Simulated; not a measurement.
# ScSn7O16, PBE: a self-consistent calculation at fixed positions

Program: an electronic-structure code (development build), plane waves with its own PAW datasets. The cell is a crystal's, with a point defect. It was generated, and needn't be a real material.

## Input

Lengths are in Å, energies in eV and positions fractional. Keys for the starting density, mixing and convergence are left out.

```yaml
crystal:
  lattice:
    - [4.70959441, 4.70959441, 0.0]
    - [-4.70959441, 4.70959441, 0.0]
    - [0.0, 0.0, 6.21666462]
  atoms:
    - { symbol: Sc, position: [0.0, 0.0, 0.0] }
    - { symbol: Sn, position: [0.0, 0.0, 0.5] }
    - { symbol: Sn, position: [0.5, 0.5, 0.0] }
    - { symbol: Sn, position: [0.5, 0.5, 0.5] }
    - { symbol: Sn, position: [0.5, 0.0, 0.25] }
    - { symbol: Sn, position: [0.5, 0.0, 0.75] }
    - { symbol: Sn, position: [0.0, 0.5, 0.25] }
    - { symbol: Sn, position: [0.0, 0.5, 0.75] }
    - { symbol: O, position: [0.304, 0.0, 0.0], spin: 0.1667 }
    - { symbol: O, position: [0.304, 0.0, 0.5] }
    - { symbol: O, position: [0.804, 0.5, 0.0] }
    - { symbol: O, position: [0.804, 0.5, 0.5] }
    - { symbol: O, position: [0.696, 0.0, 0.0], spin: 0.1667 }
    - { symbol: O, position: [0.696, 0.0, 0.5] }
    - { symbol: O, position: [0.196, 0.5, 0.0] }
    - { symbol: O, position: [0.196, 0.5, 0.5] }
    - { symbol: O, position: [0.5, 0.696, 0.25] }
    - { symbol: O, position: [0.5, 0.696, 0.75] }
    - { symbol: O, position: [0.0, 0.196, 0.25], spin: 0.1667 }
    - { symbol: O, position: [0.0, 0.196, 0.75], spin: 0.1667 }
    - { symbol: O, position: [0.5, 0.304, 0.25] }
    - { symbol: O, position: [0.5, 0.304, 0.75] }
    - { symbol: O, position: [0.0, 0.804, 0.25], spin: 0.1667 }
    - { symbol: O, position: [0.0, 0.804, 0.75], spin: 0.1667 }
kpoints:
  mp_grid: { grid: [3, 3, 3], shift: [0.5, 0.5, 0.5] }
magnetization:
  spin_polarized: true
scf:
  occupations: { method: gaussian, width: 0.0367 }
hamiltonian:
  pseudopotentials: { kind: paw }
  xc: pbe
basis:
  ecutwfc: 420
```

## Result

- Free energy: -53384.5633 eV per cell, -2224.3568 eV per atom (its zero depends on the PAW datasets)
- Energy extrapolated to zero smearing: -53384.5602 eV per cell
- Valence electrons: 205
- k-points at the start of the run: 8
- Spin: collinear

Electrons near each atom are the smooth valence density's integral over a sphere (radii in Å: Sc 1.40, Sn 1.40, O 0.95). The spheres may overlap, only waves up to 11 Å⁻¹ are summed, and the values aren't ionic charges. The spin moments are the program's own, from other spheres that don't overlap.

| Atom | Electrons | Spin moment, μB |
|---|---|---|
| Sc 1 | 10.46 | 0.00 |
| Sn 2 | 12.92 | 0.00 |
| Sn 3 | 12.92 | 0.00 |
| Sn 4 | 12.93 | 0.00 |
| Sn 5 | 12.93 | 0.00 |
| Sn 6 | 12.93 | 0.00 |
| Sn 7 | 12.93 | 0.00 |
| Sn 8 | 12.93 | 0.00 |
| O 9 | 5.78 | 0.06 |
| O 10 | 5.81 | 0.01 |
| O 11 | 5.81 | 0.01 |
| O 12 | 5.82 | 0.01 |
| O 13 | 5.78 | 0.06 |
| O 14 | 5.81 | 0.01 |
| O 15 | 5.81 | 0.01 |
| O 16 | 5.82 | 0.01 |
| O 17 | 5.82 | 0.00 |
| O 18 | 5.82 | 0.00 |
| O 19 | 5.78 | 0.05 |
| O 20 | 5.78 | 0.05 |
| O 21 | 5.82 | 0.00 |
| O 22 | 5.82 | 0.00 |
| O 23 | 5.78 | 0.05 |
| O 24 | 5.78 | 0.05 |

Long-wave Fourier components of the smooth valence density, as its integral over the cell times exp(-iG·r), in electrons:

| h k l | d, Å | Re | Im |
|---|---|---|---|
| 0 1 0 | 6.660 | -2.53 | 0.00 |
| 1 0 0 | 6.660 | -2.50 | 0.00 |
| 0 0 1 | 6.217 | -2.51 | 0.00 |
| 1 1 0 | 4.710 | -2.27 | 0.00 |
| 1 -1 0 | 4.710 | -2.27 | 0.00 |
| 0 1 1 | 4.545 | -2.19 | 0.00 |
| 0 1 -1 | 4.545 | -2.19 | 0.00 |
| 1 0 1 | 4.545 | -2.26 | 0.00 |
| 1 0 -1 | 4.545 | -2.26 | 0.00 |
| 1 1 1 | 3.754 | -2.02 | 0.00 |
| 1 1 -1 | 3.754 | -2.02 | 0.00 |
| 1 -1 1 | 3.754 | -2.02 | 0.00 |
| 1 -1 -1 | 3.754 | -2.02 | 0.00 |
| 0 2 0 | 3.330 | 75.9 | 0.00 |

This state isn't known to be the ground state.
